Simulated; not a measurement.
# Ni4Sn4, RPBE: a self-consistent calculation at fixed positions

Program: an electronic-structure code (development build), plane waves with its own PAW datasets. The cell matches entry 9008905 of the Crystallography Open Database, at 0.987 times its volume per atom.

## Input

Lengths are in Å, energies in eV and positions fractional. Keys for the starting density, mixing and convergence are left out.

```yaml
crystal:
  lattice:
    - [8.06071188, 0.0, 0.0]
    - [-2.01517797, 3.4903898, 0.0]
    - [0.0, 0.0, 5.10067033]
  atoms:
    - { symbol: Ni, position: [0.0, 0.0, 0.0] }
    - { symbol: Ni, position: [0.5, 0.0, 0.0] }
    - { symbol: Ni, position: [0.0, 0.0, 0.5] }
    - { symbol: Ni, position: [0.5, 0.0, 0.5] }
    - { symbol: Sn, position: [0.166665, 0.66667, 0.25] }
    - { symbol: Sn, position: [0.666665, 0.66667, 0.25] }
    - { symbol: Sn, position: [0.33333, 0.33333, 0.75] }
    - { symbol: Sn, position: [0.83333, 0.33333, 0.75] }
kpoints:
  mp_grid: { grid: [3, 5, 4], shift: [0.5, 0.0, 0.0] }
magnetization:
  spin_polarized: true
scf:
  occupations: { method: fermi_dirac }
hamiltonian:
  pseudopotentials: { kind: paw }
  xc: rpbe
basis:
  ecutwfc: 420
```

## Result

- Free energy: -47511.9097 eV per cell, -5938.9887 eV per atom (its zero depends on the PAW datasets)
- Energy extrapolated to zero smearing: -47511.8391 eV per cell
- Valence electrons: 128
- k-points at the start of the run: 24
- Spin: collinear, with every site's spin moment under 0.01 μB

Electrons near each atom are the smooth valence density's integral over a sphere (radii in Å: Ni 1.38, Sn 1.40). The spheres may overlap, only waves up to 11 Å⁻¹ are summed, and the values aren't ionic charges.

| Atom | Electrons |
|---|---|
| Ni 1 | 17.76 |
| Ni 2 | 17.76 |
| Ni 3 | 17.76 |
| Ni 4 | 17.76 |
| Sn 5 | 12.34 |
| Sn 6 | 12.34 |
| Sn 7 | 12.34 |
| Sn 8 | 12.34 |

Long-wave Fourier components of the smooth valence density, as the integral over the cell of the density times exp(-iG·r), in electrons:

| h k l | d, Å | Re | Im |
|---|---|---|---|
| 2 0 0 | 3.490 | 39.9 | 0.00 |
| 2 -1 0 | 3.490 | 39.9 | 0.00 |
| 0 1 0 | 3.490 | 39.9 | 0.00 |
| 2 0 1 | 2.881 | -27.1 | 0.00 |
| 2 0 -1 | 2.881 | 27.1 | 0.00 |
| 0 1 1 | 2.881 | 27.1 | 0.00 |
| 0 1 -1 | 2.881 | -27.1 | 0.00 |
| 2 -1 1 | 2.881 | 27.1 | 0.00 |
| 2 -1 -1 | 2.881 | -27.1 | 0.00 |
| 0 0 2 | 2.550 | 21.8 | 0.00 |
| 2 0 2 | 2.059 | 53.7 | 0.00 |
| 2 0 -2 | 2.059 | 53.7 | 0.00 |
| 0 1 2 | 2.059 | 53.7 | 0.00 |
| 0 1 -2 | 2.059 | 53.7 | 0.00 |

This state isn't known to be the ground state.
